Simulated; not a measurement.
# DyPb3, LDA with spin-orbit coupling: a self-consistent calculation at fixed positions

Program: an electronic-structure code (development build), plane waves with its own PAW datasets. The cell is strained, with displaced atoms. It was generated, and needn't be a real material.

## Input

Lengths are in Å, energies in eV and positions fractional. Keys for the starting density, mixing and convergence are left out.

```yaml
crystal:
  lattice:
    - [4.856055, 0.101473, 0.070675]
    - [0.101473, 4.688387, 0.031443]
    - [0.070675, 0.031443, 4.842573]
  atoms:
    - { symbol: Dy, position: [0.031471, 0.986903, 0.940281], spin: 5, spin_axis: [0.99968, 0.02089, 0.01455] }
    - { symbol: Pb, position: [0.006457, 0.423841, 0.515311] }
    - { symbol: Pb, position: [0.511392, 0.02454, 0.509791] }
    - { symbol: Pb, position: [0.487401, 0.51416, 0.052259] }
kpoints:
  mp_grid: { grid: [4, 4, 4], shift: [0.5, 0.5, 0.0] }
magnetization:
  noncollinear: true
  spin_orbit: true
scf:
  occupations: { method: methfessel_paxton, width: 0.1001 }
hamiltonian:
  pseudopotentials: { kind: paw_fr }
  xc: lda
basis:
  ecutwfc: 420
```

## Result

- Free energy: -45320.8650 eV per cell, -11330.2162 eV per atom (its zero depends on the PAW datasets)
- Energy extrapolated to zero smearing: -45320.8653 eV per cell
- Valence electrons: 62
- k-points at the start of the run: 64
- Spin: spinor wavefunctions
- Total spin moment of the cell: about (3.5, -0.1, -2.6) μB

Electrons near each atom are the smooth valence density's integral over a sphere (radii in Å: Dy 1.40, Pb 1.40). The spheres may overlap, only waves up to 11 Å⁻¹ are summed, and the values aren't ionic charges. The spin moments are the program's own, under a smooth weight round each atom that overlaps its neighbours', so an atom can show some of a neighbour's spin and they needn't add up to the total.

| Atom | Electrons | Spin moment (x, y, z), μB |
|---|---|---|
| Dy 1 | 17.86 | 3.42, -0.07, -2.54 |
| Pb 2 | 12.20 | 0.00, 0.00, 0.00 |
| Pb 3 | 12.18 | 0.00, 0.00, 0.00 |
| Pb 4 | 12.14 | 0.00, 0.00, 0.00 |

Long-wave Fourier components of the smooth valence density, as its integral over the cell times exp(-iG·r), in electrons:

| h k l | d, Å | Re | Im |
|---|---|---|---|
| 1 0 0 | 4.851 | 5.21 | -3.71 |
| 0 0 1 | 4.841 | 3.83 | 4.20 |
| 0 1 0 | 4.685 | 6.48 | -4.23 |
| 1 0 1 | 3.477 | 5.23 | 4.61 |
| 1 1 0 | 3.443 | 6.10 | -3.42 |
| 0 1 1 | 3.387 | 4.07 | 14.4 |
| 1 0 -1 | 3.378 | 3.63 | -11.3 |
| 0 1 -1 | 3.346 | 3.44 | -0.63 |
| 1 -1 0 | 3.301 | 5.56 | 1.10 |
| 1 1 1 | 2.846 | 31.9 | 1.14 |
| 1 1 -1 | 2.768 | 29.6 | -1.10 |
| 1 -1 1 | 2.741 | 30.6 | -3.69 |
| 1 -1 -1 | 2.714 | 27.8 | -5.75 |
| 2 0 0 | 2.426 | 26.9 | -4.48 |

This state isn't known to be the ground state. An open f shell has many self-consistent states, and a run often ends in a higher one.
